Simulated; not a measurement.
# P4Ti4, a composed functional: a self-consistent calculation at fixed positions

Program: an electronic-structure code (development build), plane waves with its own PAW datasets. The cell is a known structure type with other elements put in, at an estimated volume. It was generated, and needn't be a real material.

## Input

Lengths are in Å, energies in eV and positions fractional. Keys for the starting density, mixing and convergence are left out.

```yaml
crystal:
  lattice:
    - [1.776839, 3.077573, 0.0]
    - [-1.776839, 3.077573, 0.0]
    - [0.0, 0.0, 11.97541]
  atoms:
    - { symbol: P, position: [0.0, 0.0, 0.0] }
    - { symbol: P, position: [0.0, 0.0, 0.5] }
    - { symbol: P, position: [0.3333, 0.3334, 0.75] }
    - { symbol: P, position: [0.6666, 0.6667, 0.25] }
    - { symbol: Ti, position: [0.3333, 0.3334, 0.125] }
    - { symbol: Ti, position: [0.6666, 0.6667, 0.625] }
    - { symbol: Ti, position: [0.3333, 0.3334, 0.375] }
    - { symbol: Ti, position: [0.6667, 0.6667, 0.875] }
kpoints:
  mp_grid: { grid: [6, 6, 2], shift: [0.0, 0.0, 0.5] }
magnetization:
  spin_polarized: false
scf:
  occupations: { method: fermi_dirac }
  lower_state_search: "off"
hamiltonian:
  pseudopotentials: { kind: paw }
  xc: { exchange: b88, correlation: lda }
basis:
  ecutwfc: 420
```

## Result

- Free energy: -13218.3794 eV per cell, -1652.2974 eV per atom (its zero depends on the PAW datasets)
- Energy extrapolated to zero smearing: -13218.3051 eV per cell
- Valence electrons: 68
- k-points at the start of the run: 36
- Spin: not polarised

Electrons near each atom are the smooth valence density's integral over a sphere (radii in Å: P 1.39, Ti 1.40). The spheres may overlap, only waves up to 11 Å⁻¹ are summed, and the values aren't ionic charges.

| Atom | Electrons |
|---|---|
| P 1 | 4.83 |
| P 2 | 4.83 |
| P 3 | 4.82 |
| P 4 | 4.82 |
| Ti 5 | 11.00 |
| Ti 6 | 11.00 |
| Ti 7 | 11.00 |
| Ti 8 | 11.00 |

Long-wave Fourier components of the smooth valence density, as its integral over the cell times exp(-iG·r), in electrons:

| h k l | d, Å | Re | Im |
|---|---|---|---|
| 0 0 2 | 5.988 | -0.05 | 0.00 |
| 0 1 0 | 3.078 | -13.0 | 0.01 |
| 1 0 0 | 3.078 | -13.0 | 0.00 |
| 1 1 0 | 3.078 | -13.0 | 0.00 |
| 0 0 4 | 2.994 | -21.6 | 0.00 |
| 0 1 1 | 2.981 | -14.7 | 0.00 |
| 0 1 -1 | 2.981 | 14.7 | 0.00 |
| 1 0 1 | 2.981 | -14.7 | 0.00 |
| 1 0 -1 | 2.981 | 14.7 | 0.00 |
| 1 1 1 | 2.981 | 14.7 | 0.00 |
| 1 1 -1 | 2.981 | -14.7 | 0.00 |
| 0 1 2 | 2.737 | 4.51 | 0.00 |
| 0 1 -2 | 2.737 | 4.51 | 0.00 |
| 1 0 2 | 2.737 | 4.51 | 0.00 |

This state isn't known to be the ground state.
